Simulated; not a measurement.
# Ca6V2O6, BLYP: a self-consistent calculation at fixed positions

Program: an electronic-structure code (development build), plane waves with its own PAW datasets. The cell is a known structure type with other elements put in, at an estimated volume. It was generated, and needn't be a real material.

## Input

Lengths are in Å, energies in eV and positions fractional. Keys for the starting density, mixing and convergence are left out.

```yaml
crystal:
  lattice:
    - [6.04428419, 0.0, 0.0]
    - [0.51595343, 6.18701977, 0.0]
    - [0.08422643, 2.88052313, 6.04122703]
  atoms:
    - { symbol: Ca, position: [0.4366, 0.2585, 0.7445] }
    - { symbol: Ca, position: [0.5634, 0.7415, 0.2555] }
    - { symbol: V, position: [0.359, 0.1907, 0.3115] }
    - { symbol: V, position: [0.641, 0.8093, 0.6885] }
    - { symbol: Ca, position: [0.8556, 0.2345, 0.0237] }
    - { symbol: Ca, position: [0.1444, 0.7655, 0.9763] }
    - { symbol: O, position: [0.3075, 0.923, 0.6242] }
    - { symbol: O, position: [0.6925, 0.077, 0.3758] }
    - { symbol: O, position: [0.2556, 0.47, 0.3429] }
    - { symbol: O, position: [0.7444, 0.53, 0.6571] }
    - { symbol: O, position: [0.246, 0.1008, 0.0995] }
    - { symbol: O, position: [0.754, 0.8992, 0.9005] }
    - { symbol: Ca, position: [0.0629, 0.7683, 0.4444] }
    - { symbol: Ca, position: [0.9371, 0.2317, 0.5556] }
kpoints:
  mp_grid: { grid: [3, 3, 3], shift: [0.0, 0.0, 0.0] }
magnetization:
  spin_polarized: false
scf:
  occupations: { method: gaussian, width: 0.019 }
  lower_state_search: "off"
hamiltonian:
  pseudopotentials: { kind: paw }
  xc: blyp
basis:
  ecutwfc: 420
```

## Result

- Free energy: -20200.5749 eV per cell, -1442.8982 eV per atom (its zero depends on the PAW datasets)
- Energy extrapolated to zero smearing: -20200.5731 eV per cell
- Valence electrons: 122
- k-points at the start of the run: 14
- Spin: not polarised

Electrons near each atom are the smooth valence density's integral over a sphere (radii in Å: Ca 1.40, V 1.40, O 0.95). The spheres may overlap, only waves up to 11 Å⁻¹ are summed, and the values aren't ionic charges.

| Atom | Electrons |
|---|---|
| Ca 1 | 8.57 |
| Ca 2 | 8.57 |
| V 3 | 12.81 |
| V 4 | 12.81 |
| Ca 5 | 8.61 |
| Ca 6 | 8.61 |
| O 7 | 5.65 |
| O 8 | 5.65 |
| O 9 | 5.69 |
| O 10 | 5.69 |
| O 11 | 5.66 |
| O 12 | 5.66 |
| Ca 13 | 8.65 |
| Ca 14 | 8.65 |

Long-wave Fourier components of the smooth valence density, as its integral over the cell times exp(-iG·r), in electrons:

| h k l | d, Å | Re | Im |
|---|---|---|---|
| 0 0 1 | 6.041 | -13.3 | 0.00 |
| 1 0 0 | 6.021 | -8.12 | 0.00 |
| 0 1 0 | 5.585 | 18.5 | 0.00 |
| 0 1 1 | 5.427 | -6.31 | 0.00 |
| 1 0 -1 | 4.321 | 21.7 | 0.00 |
| 1 1 0 | 4.282 | -11.3 | 0.00 |
| 1 0 1 | 4.211 | -12.6 | 0.00 |
| 1 1 1 | 4.159 | 14.3 | 0.00 |
| 1 -1 0 | 3.929 | 2.96 | 0.00 |
| 1 -1 -1 | 3.915 | -2.36 | 0.00 |
| 0 1 -1 | 3.430 | 11.7 | 0.00 |
| 0 1 2 | 3.322 | 4.54 | 0.00 |
| 0 2 1 | 3.092 | -20.7 | 0.00 |
| 1 1 -1 | 3.071 | 0.34 | 0.00 |

This state isn't known to be the ground state.
